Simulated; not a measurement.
# Cu2O8Ag4, PBE +U: a self-consistent calculation at fixed positions

Program: an electronic-structure code (development build), plane waves with its own PAW datasets. The cell is a known structure type with other elements put in, at an estimated volume. It was generated, and needn't be a real material.

## Input

Lengths are in Å, energies in eV and positions fractional. Keys for the starting density, mixing and convergence are left out.

```yaml
crystal:
  lattice:
    - [0.0, 4.60355, 4.60355]
    - [4.60355, 0.0, 4.60355]
    - [4.60355, 4.60355, 0.0]
  atoms:
    - { symbol: Cu, position: [0.0, 0.0, 0.0], spin: 1.0 }
    - { symbol: Cu, position: [0.25, 0.25, 0.25], spin: 1.0 }
    - { symbol: O, position: [0.375, 0.375, 0.375] }
    - { symbol: O, position: [0.375, 0.875, 0.875] }
    - { symbol: O, position: [0.375, 0.375, 0.875] }
    - { symbol: O, position: [0.875, 0.375, 0.875] }
    - { symbol: O, position: [0.875, 0.375, 0.375] }
    - { symbol: O, position: [0.875, 0.875, 0.875] }
    - { symbol: O, position: [0.375, 0.875, 0.375] }
    - { symbol: O, position: [0.875, 0.875, 0.375] }
    - { symbol: Ag, position: [0.125, 0.625, 0.625] }
    - { symbol: Ag, position: [0.625, 0.625, 0.125] }
    - { symbol: Ag, position: [0.625, 0.125, 0.625] }
    - { symbol: Ag, position: [0.625, 0.625, 0.625] }
kpoints:
  mp_grid: { grid: [4, 4, 4], shift: [0.0, 0.0, 0.0] }
magnetization:
  spin_polarized: true
scf:
  occupations: { method: cold, width: 0.1703 }
hamiltonian:
  pseudopotentials: { kind: paw }
  xc: pbe
  hubbard:
    sites: [{ species: Cu, l: d, u_eff: 3.76 }]
    projectors: all-electron-ortho-atomic
total_charge: 1
basis:
  ecutwfc: 420
```

## Result

- Free energy: -48137.0789 eV per cell, -3438.3628 eV per atom (its zero depends on the PAW datasets)
- Energy extrapolated to zero smearing: -48137.0648 eV per cell
- Valence electrons: 161
- k-points at the start of the run: 8
- Spin: collinear, with every site's spin moment under 0.01 μB

Electrons near each atom are the smooth valence density's integral over a sphere (radii in Å: Cu 1.40, O 0.95, Ag 1.40). The spheres may overlap, only waves up to 11 Å⁻¹ are summed, and the values aren't ionic charges.

| Atom | Electrons |
|---|---|
| Cu 1 | 18.62 |
| Cu 2 | 18.62 |
| O 3 | 5.41 |
| O 4 | 5.41 |
| O 5 | 5.41 |
| O 6 | 5.41 |
| O 7 | 5.41 |
| O 8 | 5.41 |
| O 9 | 5.41 |
| O 10 | 5.41 |
| Ag 11 | 17.83 |
| Ag 12 | 17.83 |
| Ag 13 | 17.83 |
| Ag 14 | 17.83 |

Long-wave Fourier components of the smooth valence density, as its integral over the cell times exp(-iG·r), in electrons:

| h k l | d, Å | Re | Im |
|---|---|---|---|
| 0 1 0 | 5.316 | -5.90 | 5.90 |
| 1 0 0 | 5.316 | -5.90 | 5.90 |
| 1 1 1 | 5.316 | -5.90 | -5.90 |
| 0 0 1 | 5.316 | -5.90 | 5.90 |
| 1 -1 0 | 3.255 | 29.8 | 0.00 |
| 0 1 -1 | 3.255 | 29.8 | 0.00 |
| 1 0 -1 | 3.255 | 29.8 | 0.00 |
| 1 1 2 | 3.255 | 29.8 | 0.00 |
| 1 2 1 | 3.255 | 29.8 | 0.00 |
| 2 1 1 | 3.255 | 29.8 | 0.00 |
| 0 2 1 | 2.776 | 30.6 | 30.6 |
| 1 -1 1 | 2.776 | 30.6 | -30.6 |
| 1 -1 -1 | 2.776 | 30.6 | 30.6 |
| 2 0 1 | 2.776 | 30.6 | 30.6 |

This state isn't known to be the ground state.
